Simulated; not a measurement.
# Br8C2, a composed functional: a self-consistent calculation at fixed positions

Program: an electronic-structure code (development build), plane waves with its own PAW datasets. The cell is a known structure type with other elements put in, at an estimated volume. It was generated, and needn't be a real material.

## Input

Lengths are in Å, energies in eV and positions fractional. Keys for the starting density, mixing and convergence are left out.

```yaml
crystal:
  lattice:
    - [0.0, 5.938731, 0.0]
    - [5.797823, -2.969365, 0.0]
    - [0.103392, 2.969365, -10.050326]
  atoms:
    - { symbol: Br, position: [0.252, 0.816, 0.606] }
    - { symbol: Br, position: [0.042, 0.684, 0.894] }
    - { symbol: Br, position: [0.748, 0.184, 0.394] }
    - { symbol: Br, position: [0.958, 0.316, 0.106] }
    - { symbol: C, position: [0.323, 0.75, 0.75] }
    - { symbol: C, position: [0.677, 0.25, 0.25] }
    - { symbol: Br, position: [0.394, 0.502, 0.714] }
    - { symbol: Br, position: [0.606, 0.998, 0.786] }
    - { symbol: Br, position: [0.606, 0.498, 0.286] }
    - { symbol: Br, position: [0.394, 0.002, 0.214] }
kpoints:
  mp_grid: { grid: [4, 3, 2], shift: [0.5, 0.5, 0.5] }
magnetization:
  spin_polarized: false
scf:
  occupations: { method: fermi_dirac, width: 0.0115 }
  lower_state_search: "off"
hamiltonian:
  pseudopotentials: { kind: paw }
  xc: { exchange: r2scan, correlation: pbesol }
basis:
  ecutwfc: 500
```

## Result

- Free energy: -22893.5257 eV per cell, -2289.3526 eV per atom (its zero depends on the PAW datasets)
- Energy extrapolated to zero smearing: -22893.5257 eV per cell
- Valence electrons: 64
- k-points at the start of the run: 12
- Spin: not polarised

Electrons near each atom are the smooth valence density's integral over a sphere (radii in Å: Br 1.40, C 1.06). The spheres may overlap, only waves up to 11 Å⁻¹ are summed, and the values aren't ionic charges.

| Atom | Electrons |
|---|---|
| Br 1 | 6.40 |
| Br 2 | 6.40 |
| Br 3 | 6.40 |
| Br 4 | 6.40 |
| C 5 | 4.36 |
| C 6 | 4.36 |
| Br 7 | 6.39 |
| Br 8 | 6.39 |
| Br 9 | 6.39 |
| Br 10 | 6.39 |

Long-wave Fourier components of the smooth valence density, as its integral over the cell times exp(-iG·r), in electrons:

| h k l | d, Å | Re | Im |
|---|---|---|---|
| 1 0 1 | 5.118 | 21.4 | 0.00 |
| 1 -1 0 | 5.118 | -21.4 | 0.00 |
| 1 0 0 | 5.106 | -9.07 | 0.00 |
| 1 -1 1 | 5.106 | -9.07 | 0.00 |
| 0 1 1 | 5.044 | -19.8 | 0.00 |
| 0 0 2 | 5.025 | -19.6 | 0.00 |
| 0 1 -1 | 5.000 | 16.2 | 0.00 |
| 1 0 2 | 4.159 | 5.66 | 0.00 |
| 1 -1 -1 | 4.159 | 5.66 | 0.00 |
| 1 0 -1 | 4.140 | -5.00 | 0.00 |
| 1 -1 2 | 4.140 | 5.00 | 0.00 |
| 1 0 3 | 3.207 | 0.99 | 0.00 |
| 1 -1 -2 | 3.207 | -0.99 | 0.00 |
| 1 1 1 | 3.203 | -15.2 | 0.00 |

This state isn't known to be the ground state.
